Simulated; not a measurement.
# CoN6C6H3, RPBE: a self-consistent calculation at fixed positions

Program: an electronic-structure code (development build), plane waves with its own PAW datasets. The cell is strained, with displaced atoms. It was generated, and needn't be a real material.

## Input

Lengths are in Å, energies in eV and positions fractional. Keys for the starting density, mixing and convergence are left out.

```yaml
crystal:
  lattice:
    - [6.320071, 0.038923, 0.110518]
    - [-3.126327, 5.626341, -0.161437]
    - [0.098571, -0.109351, 5.811703]
  atoms:
    - { symbol: Co, position: [0.999434, 0.003213, 0.998325] }
    - { symbol: "N", position: [0.377312, 0.001216, 0.321528] }
    - { symbol: "N", position: [0.00246, 0.378633, 0.321494] }
    - { symbol: "N", position: [0.62335, 0.624806, 0.320517] }
    - { symbol: "N", position: [0.998282, 0.622548, 0.677125] }
    - { symbol: "N", position: [0.622634, 0.997236, 0.675805] }
    - { symbol: "N", position: [0.37905, 0.375768, 0.676314] }
    - { symbol: C, position: [0.238888, 0.002359, 0.192376] }
    - { symbol: C, position: [0.000852, 0.236095, 0.192748] }
    - { symbol: C, position: [0.761046, 0.762609, 0.198447] }
    - { symbol: C, position: [0.000395, 0.764075, 0.803851] }
    - { symbol: C, position: [0.761376, 0.002548, 0.806022] }
    - { symbol: C, position: [0.240335, 0.23949, 0.804113] }
    - { symbol: H, position: [0.498094, 0.000533, 0.502223] }
    - { symbol: H, position: [0.995675, 0.497295, 0.499497] }
    - { symbol: H, position: [0.499273, 0.498652, 0.501387] }
kpoints:
  mp_grid: { grid: [3, 3, 3], shift: [0.5, 0.0, 0.0] }
magnetization:
  spin_polarized: false
scf:
  occupations: { method: fermi_dirac, width: 0.0253 }
  lower_state_search: "off"
hamiltonian:
  pseudopotentials: { kind: paw }
  xc: rpbe
basis:
  ecutwfc: 420
```

## Result

- Free energy: -9001.3437 eV per cell, -562.5840 eV per atom (its zero depends on the PAW datasets)
- Energy extrapolated to zero smearing: -9001.3437 eV per cell
- Valence electrons: 74
- k-points at the start of the run: 14
- Spin: not polarised

Electrons near each atom are the smooth valence density's integral over a sphere (radii in Å: Co 1.39, N 1.02, C 1.06, H 0.66). The spheres may overlap, only waves up to 11 Å⁻¹ are summed, and the values aren't ionic charges.

| Atom | Electrons |
|---|---|
| Co 1 | 18.28 |
| N 2 | 5.35 |
| N 3 | 5.44 |
| N 4 | 5.40 |
| N 5 | 5.47 |
| N 6 | 5.38 |
| N 7 | 5.36 |
| C 8 | 4.54 |
| C 9 | 4.72 |
| C 10 | 4.61 |
| C 11 | 4.75 |
| C 12 | 4.60 |
| C 13 | 4.55 |
| H 14 | 0.66 |
| H 15 | 0.73 |
| H 16 | 0.65 |

Long-wave Fourier components of the smooth valence density, as the integral over the cell of the density times exp(-iG·r), in electrons:

| h k l | d, Å | Re | Im |
|---|---|---|---|
| 0 0 1 | 5.806 | 8.14 | 0.09 |
| 0 1 0 | 5.642 | 18.5 | -0.35 |
| 1 0 0 | 5.543 | 18.2 | 0.07 |
| 1 -1 0 | 5.482 | 18.4 | 0.33 |
| 0 1 -1 | 4.125 | 18.8 | -0.56 |
| 1 -1 1 | 4.086 | 18.8 | 0.45 |
| 1 0 1 | 4.033 | 18.5 | 0.10 |
| 1 0 -1 | 3.986 | 18.6 | -0.17 |
| 0 1 1 | 3.972 | 18.5 | -0.24 |
| 1 -1 -1 | 3.893 | 18.1 | 0.32 |
| 1 1 0 | 3.251 | -1.73 | -0.19 |
| 1 -2 0 | 3.213 | -1.24 | 0.66 |
| 2 -1 0 | 3.158 | -1.49 | 0.36 |
| 0 0 2 | 2.903 | -8.22 | 0.01 |

This state isn't known to be the ground state. Spin polarisation was switched off, and a magnetic state may lie much lower.
